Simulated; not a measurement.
# ThSe, a composed functional: a self-consistent calculation at fixed positions

Program: an electronic-structure code (development build), plane waves with its own PAW datasets. The cell is a known structure type with other elements put in, at an estimated volume, with no exact symmetry. It was generated, and needn't be a real material.

## Input

Lengths are in Å, energies in eV and positions fractional. Keys for the starting density, mixing and convergence are left out.

```yaml
crystal:
  lattice:
    - [0.07996825, 3.00216622, 2.95254009]
    - [3.16645537, -0.03203805, 3.06454639]
    - [3.16774411, 3.11546126, -0.03332679]
  atoms:
    - { symbol: Th, position: [0.992037, 0.015798, 0.012862] }
    - { symbol: Se, position: [0.51959, 0.495549, 0.490887] }
kpoints:
  mp_grid: { grid: [5, 5, 5], shift: [0.0, 0.0, 0.0] }
magnetization:
  spin_polarized: false
scf:
  occupations: { method: tetrahedron }
  lower_state_search: "off"
hamiltonian:
  pseudopotentials: { kind: paw }
  xc: { exchange: { pbe: 0.67, slater: 0.33 }, correlation: vwn5 }
basis:
  ecutwfc: 420
```

## Result

- Free energy: -18656.1958 eV per cell, -9328.0979 eV per atom (its zero depends on the PAW datasets)
- Valence electrons: 28
- k-points at the start of the run: 63
- Spin: not polarised

Electrons near each atom are the smooth valence density's integral over a sphere (radii in Å: Th 1.40, Se 1.40). The spheres may overlap, only waves up to 11 Å⁻¹ are summed, and the values aren't ionic charges.

| Atom | Electrons |
|---|---|
| Th 1 | 8.55 |
| Se 2 | 15.23 |

Long-wave Fourier components of the smooth valence density, as the integral over the cell of the density times exp(-iG·r), in electrons:

| h k l | d, Å | Re | Im |
|---|---|---|---|
| 0 0 1 | 3.607 | -6.87 | -1.14 |
| 0 1 0 | 3.606 | -6.90 | -0.88 |
| 1 1 1 | 3.552 | -6.94 | -0.22 |
| 1 0 0 | 3.432 | -6.89 | 1.72 |
| 0 1 1 | 3.126 | 15.2 | 0.20 |
| 1 0 1 | 3.071 | 15.0 | -0.85 |
| 1 1 0 | 3.022 | 14.7 | -1.23 |
| 1 1 2 | 2.221 | 10.3 | -0.19 |
| 0 1 -1 | 2.208 | 10.3 | -0.28 |
| 1 2 1 | 2.202 | 10.2 | -0.46 |
| 1 -1 0 | 2.162 | 9.86 | -1.04 |
| 1 0 -1 | 2.144 | 9.70 | -1.31 |
| 2 1 1 | 2.104 | 9.47 | -1.42 |
| 1 2 2 | 1.895 | -6.54 | -0.57 |

This state isn't known to be the ground state.
